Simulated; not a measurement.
# N4Bi2K, a composed functional: a self-consistent calculation at fixed positions

Program: an electronic-structure code (development build), plane waves with its own PAW datasets. The cell is a crystal's, with a point defect. It was generated, and needn't be a real material.

## Input

Lengths are in Å, energies in eV and positions fractional. Keys for the starting density, mixing and convergence are left out.

```yaml
crystal:
  lattice:
    - [4.017552, 3.867232, -0.107713]
    - [4.129507, -3.978166, 0.003582]
    - [3.622207, 0.020586, -4.904808]
  atoms:
    - { symbol: "N", position: [0.573324, 0.978775, 0.691862] }
    - { symbol: "N", position: [0.056147, 0.480165, 0.81585] }
    - { symbol: "N", position: [0.465621, 0.114817, 0.21187] }
    - { symbol: "N", position: [0.929494, 0.533786, 0.205134] }
    - { symbol: Bi, position: [0.179869, 0.889371, 0.726615] }
    - { symbol: Bi, position: [0.810649, 0.121693, 0.266114] }
    - { symbol: K, position: [0.398302, 0.641766, 0.268532] }
kpoints:
  mp_grid: { grid: [4, 4, 4], shift: [0.0, 0.5, 0.5] }
magnetization:
  spin_polarized: false
scf:
  occupations: { method: fermi_dirac, width: 0.0345 }
  lower_state_search: "off"
hamiltonian:
  pseudopotentials: { kind: paw }
  xc:
    exchange: { pbe: { weight: 1.0, kappa: 0.583, mu: 0.1538 } }
    correlation: lyp
basis:
  ecutwfc: 420
```

## Result

- Free energy: -27545.8939 eV per cell, -3935.1277 eV per atom (its zero depends on the PAW datasets)
- Energy extrapolated to zero smearing: -27545.8700 eV per cell
- Valence electrons: 59
- k-points at the start of the run: 32
- Spin: not polarised

Electrons near each atom are the smooth valence density's integral over a sphere (radii in Å: N 1.02, Bi 1.40, K 1.40). The spheres may overlap, only waves up to 11 Å⁻¹ are summed, and the values aren't ionic charges.

| Atom | Electrons |
|---|---|
| N 1 | 4.65 |
| N 2 | 4.44 |
| N 3 | 4.55 |
| N 4 | 4.41 |
| Bi 5 | 12.81 |
| Bi 6 | 12.98 |
| K 7 | 7.89 |

Long-wave Fourier components of the smooth valence density, as its integral over the cell times exp(-iG·r), in electrons:

| h k l | d, Å | Re | Im |
|---|---|---|---|
| 0 1 0 | 5.099 | 11.7 | 2.84 |
| 1 0 0 | 4.904 | 3.05 | -2.44 |
| 0 0 1 | 4.857 | -1.04 | -7.21 |
| 0 1 1 | 4.767 | -16.6 | 3.96 |
| 1 0 1 | 4.763 | 19.0 | 6.34 |
| 1 1 1 | 4.060 | 0.59 | -5.57 |
| 1 -1 0 | 3.920 | -18.3 | 4.13 |
| 1 1 0 | 3.244 | 7.11 | 1.50 |
| 1 -1 1 | 3.095 | 11.7 | -1.59 |
| 1 -1 -1 | 3.008 | -12.8 | -1.39 |
| 1 1 2 | 3.000 | -9.36 | 2.44 |
| 0 1 -1 | 2.914 | 3.85 | -5.39 |
| 0 2 1 | 2.857 | -24.3 | 3.64 |
| 1 0 -1 | 2.841 | -8.77 | -4.63 |

This state isn't known to be the ground state.
